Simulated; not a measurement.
# KO6Bi, r2SCAN: a self-consistent calculation at fixed positions

Program: an electronic-structure code (development build), plane waves with its own PAW datasets. The cell is a known structure type with other elements put in, then strained and with its atoms displaced. It was generated, and needn't be a real material.

## Input

Lengths are in Å, energies in eV and positions fractional. Keys for the starting density, mixing and convergence are left out.

```yaml
crystal:
  lattice:
    - [3.738024, 2.148981, 2.513554]
    - [-3.728436, 1.983955, 2.636743]
    - [-0.138122, -4.33286, 2.741082]
  atoms:
    - { symbol: K, position: [0.475727, 0.487157, 0.509811] }
    - { symbol: O, position: [0.710868, 0.82184, 0.089474] }
    - { symbol: O, position: [0.092692, 0.683663, 0.773601] }
    - { symbol: O, position: [0.771039, 0.041589, 0.772763] }
    - { symbol: O, position: [0.319542, 0.205613, 0.915395] }
    - { symbol: O, position: [0.886721, 0.306976, 0.242393] }
    - { symbol: O, position: [0.229022, 0.891297, 0.304447] }
    - { symbol: Bi, position: [0.021145, 0.977502, 0.004591] }
kpoints:
  mp_grid: { grid: [4, 4, 4], shift: [0.0, 0.0, 0.0] }
magnetization:
  spin_polarized: false
scf:
  occupations: { method: cold, width: 0.2046 }
  lower_state_search: "off"
hamiltonian:
  pseudopotentials: { kind: paw }
  xc: r2scan
basis:
  ecutwfc: 500
```

## Result

- Free energy: -17339.7844 eV per cell, -2167.4730 eV per atom (its zero depends on the PAW datasets)
- Energy extrapolated to zero smearing: -17339.7731 eV per cell
- Valence electrons: 60
- k-points at the start of the run: 36
- Spin: not polarised

Electrons near each atom are the smooth valence density's integral over a sphere (radii in Å: K 1.40, O 0.95, Bi 1.40). The spheres may overlap, only waves up to 11 Å⁻¹ are summed, and the values aren't ionic charges.

| Atom | Electrons |
|---|---|
| K 1 | 7.82 |
| O 2 | 5.62 |
| O 3 | 5.49 |
| O 4 | 5.72 |
| O 5 | 5.53 |
| O 6 | 5.30 |
| O 7 | 5.56 |
| Bi 8 | 15.08 |

Long-wave Fourier components of the smooth valence density, as its integral over the cell times exp(-iG·r), in electrons:

| h k l | d, Å | Re | Im |
|---|---|---|---|
| 0 0 1 | 5.089 | 13.5 | 0.19 |
| 0 1 0 | 4.936 | 13.2 | 2.56 |
| 1 0 0 | 4.918 | 10.6 | -1.73 |
| 1 0 -1 | 3.769 | 11.8 | 2.55 |
| 1 -1 0 | 3.729 | 10.7 | -1.89 |
| 0 1 -1 | 3.632 | 16.9 | 0.91 |
| 0 1 1 | 3.461 | 16.2 | 0.30 |
| 1 0 1 | 3.342 | 13.0 | 1.28 |
| 1 1 0 | 3.281 | 12.1 | 4.36 |
| 1 -1 -1 | 3.089 | 8.83 | -2.77 |
| 1 -1 1 | 2.933 | 7.37 | 0.84 |
| 1 1 -1 | 2.910 | 9.72 | 4.22 |
| 1 1 1 | 2.627 | -18.5 | 0.25 |
| 0 0 2 | 2.545 | -0.07 | 3.31 |

This state isn't known to be the ground state.
